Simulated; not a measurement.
# CoO3La, PBE: a self-consistent calculation at fixed positions

Program: an electronic-structure code (development build), plane waves with its own PAW datasets. The cell is a known structure type with other elements put in, at an estimated volume. It was generated, and needn't be a real material.

## Input

Lengths are in Å, energies in eV and positions fractional. Keys for the starting density, mixing and convergence are left out.

```yaml
crystal:
  lattice:
    - [3.97638895, 0.0, 0.0]
    - [0.0, 3.97638895, 0.0]
    - [0.0, 0.0, 3.97638895]
  atoms:
    - { symbol: Co, position: [0.0, 0.0, 0.0], spin: 4.0 }
    - { symbol: O, position: [0.5, 0.0, 0.0] }
    - { symbol: O, position: [0.0, 0.5, 0.0] }
    - { symbol: O, position: [0.0, 0.0, 0.5] }
    - { symbol: La, position: [0.5, 0.5, 0.5] }
kpoints:
  mp_grid: { grid: [5, 5, 5], shift: [0.5, 0.5, 0.5] }
magnetization:
  spin_polarized: true
scf:
  occupations: { method: fermi_dirac, width: 0.0464 }
hamiltonian:
  pseudopotentials: { kind: paw }
  xc: pbe
basis:
  ecutwfc: 420
```

## Result

- Free energy: -13081.7576 eV per cell, -2616.3515 eV per atom (its zero depends on the PAW datasets)
- Energy extrapolated to zero smearing: -13081.7410 eV per cell
- Valence electrons: 46
- k-points at the start of the run: 10
- Spin: collinear
- Total spin moment of the cell: about 2.1 μB

Electrons near each atom are the smooth valence density's integral over a sphere (radii in Å: Co 1.39, O 0.95, La 1.40). The spheres may overlap, only waves up to 11 Å⁻¹ are summed, and the values aren't ionic charges. The spin moments are the program's own, from other spheres that don't overlap.

| Atom | Electrons | Spin moment, μB |
|---|---|---|
| Co 1 | 17.11 | 1.75 |
| O 2 | 5.63 | 0.06 |
| O 3 | 5.63 | 0.06 |
| O 4 | 5.63 | 0.06 |
| La 5 | 8.02 | 0.00 |

Long-wave Fourier components of the smooth valence density, as its integral over the cell times exp(-iG·r), in electrons:

| h k l | d, Å | Re | Im |
|---|---|---|---|
| 0 0 1 | 3.976 | 13.2 | 0.00 |
| 0 1 0 | 3.976 | 13.2 | 0.00 |
| 1 0 0 | 3.976 | 13.2 | 0.00 |
| 0 1 1 | 2.812 | 11.2 | 0.00 |
| 0 1 -1 | 2.812 | 11.2 | 0.00 |
| 1 0 1 | 2.812 | 11.2 | 0.00 |
| 1 0 -1 | 2.812 | 11.2 | 0.00 |
| 1 1 0 | 2.812 | 11.2 | 0.00 |
| 1 -1 0 | 2.812 | 11.2 | 0.00 |
| 1 1 1 | 2.296 | -2.36 | 0.00 |
| 1 1 -1 | 2.296 | -2.36 | 0.00 |
| 1 -1 1 | 2.296 | -2.36 | 0.00 |
| 1 -1 -1 | 2.296 | -2.36 | 0.00 |
| 0 0 2 | 1.988 | 19.7 | 0.00 |

This state isn't known to be the ground state.
